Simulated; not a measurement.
# Tl2N4F11, PBE: a self-consistent calculation at fixed positions

Program: an electronic-structure code (development build), plane waves with its own PAW datasets. The cell is a crystal's, with a point defect. It was generated, and needn't be a real material.

## Input

Lengths are in Å, energies in eV and positions fractional. Keys for the starting density, mixing and convergence are left out.

```yaml
crystal:
  lattice:
    - [3.204275, 5.529109, -0.000673]
    - [-2.887094, 5.345984, 0.130696]
    - [-0.204425, 0.116816, 9.917451]
  atoms:
    - { symbol: Tl, position: [0.003257, 0.013096, 0.991207] }
    - { symbol: Tl, position: [0.009657, 0.982045, 0.503734] }
    - { symbol: "N", position: [0.669902, 0.68849, 0.353885] }
    - { symbol: "N", position: [0.6838, 0.671479, 0.859571] }
    - { symbol: "N", position: [0.319793, 0.350494, 0.156616] }
    - { symbol: "N", position: [0.3387, 0.376875, 0.649882] }
    - { symbol: F, position: [0.314602, 0.847094, 0.117764] }
    - { symbol: F, position: [0.320967, 0.823177, 0.606966] }
    - { symbol: F, position: [0.842319, 0.308021, 0.112459] }
    - { symbol: F, position: [0.826843, 0.834818, 0.125723] }
    - { symbol: F, position: [0.87259, 0.822643, 0.621612] }
    - { symbol: F, position: [0.144749, 0.144689, 0.379487] }
    - { symbol: F, position: [0.137777, 0.165451, 0.891108] }
    - { symbol: F, position: [0.167612, 0.662344, 0.372557] }
    - { symbol: F, position: [0.109009, 0.715322, 0.88161] }
    - { symbol: F, position: [0.667087, 0.176677, 0.38569] }
    - { symbol: F, position: [0.68291, 0.178666, 0.892721] }
kpoints:
  mp_grid: { grid: [4, 4, 2], shift: [0.0, 0.0, 0.0] }
magnetization:
  spin_polarized: false
scf:
  occupations: { method: fermi_dirac }
  lower_state_search: "off"
hamiltonian:
  pseudopotentials: { kind: paw }
  xc: pbe
basis:
  ecutwfc: 420
```

## Result

- Free energy: -33266.0878 eV per cell, -1956.8287 eV per atom (its zero depends on the PAW datasets)
- Energy extrapolated to zero smearing: -33265.3897 eV per cell
- Valence electrons: 123
- k-points at the start of the run: 20
- Spin: not polarised

Electrons near each atom are the smooth valence density's integral over a sphere (radii in Å: Tl 1.40, N 1.02, F 0.96). The spheres may overlap, only waves up to 11 Å⁻¹ are summed, and the values aren't ionic charges.

| Atom | Electrons |
|---|---|
| Tl 1 | 12.04 |
| Tl 2 | 11.60 |
| N 3 | 3.82 |
| N 4 | 3.84 |
| N 5 | 3.81 |
| N 6 | 3.86 |
| F 7 | 6.54 |
| F 8 | 6.62 |
| F 9 | 6.58 |
| F 10 | 6.45 |
| F 11 | 6.61 |
| F 12 | 6.58 |
| F 13 | 6.72 |
| F 14 | 6.53 |
| F 15 | 6.61 |
| F 16 | 6.51 |
| F 17 | 6.60 |

Long-wave Fourier components of the smooth valence density, as its integral over the cell times exp(-iG·r), in electrons:

| h k l | d, Å | Re | Im |
|---|---|---|---|
| 0 0 1 | 9.908 | 5.58 | -5.19 |
| 1 0 0 | 5.445 | 28.9 | -5.00 |
| 1 1 0 | 5.429 | 27.9 | 5.95 |
| 0 1 0 | 5.174 | 29.4 | 7.55 |
| 0 0 2 | 4.954 | 22.2 | 7.34 |
| 1 0 -1 | 4.825 | 2.37 | 5.91 |
| 1 1 1 | 4.814 | -3.49 | -6.56 |
| 1 0 1 | 4.721 | 6.46 | 7.53 |
| 1 1 -1 | 4.710 | 5.14 | -6.65 |
| 0 1 1 | 4.681 | -4.60 | -6.18 |
| 0 1 -1 | 4.497 | 4.64 | -8.51 |
| 1 0 -2 | 3.713 | 18.6 | -5.23 |
| 1 1 2 | 3.707 | 19.7 | -0.24 |
| 0 1 2 | 3.669 | 34.1 | -1.57 |

This state isn't known to be the ground state.
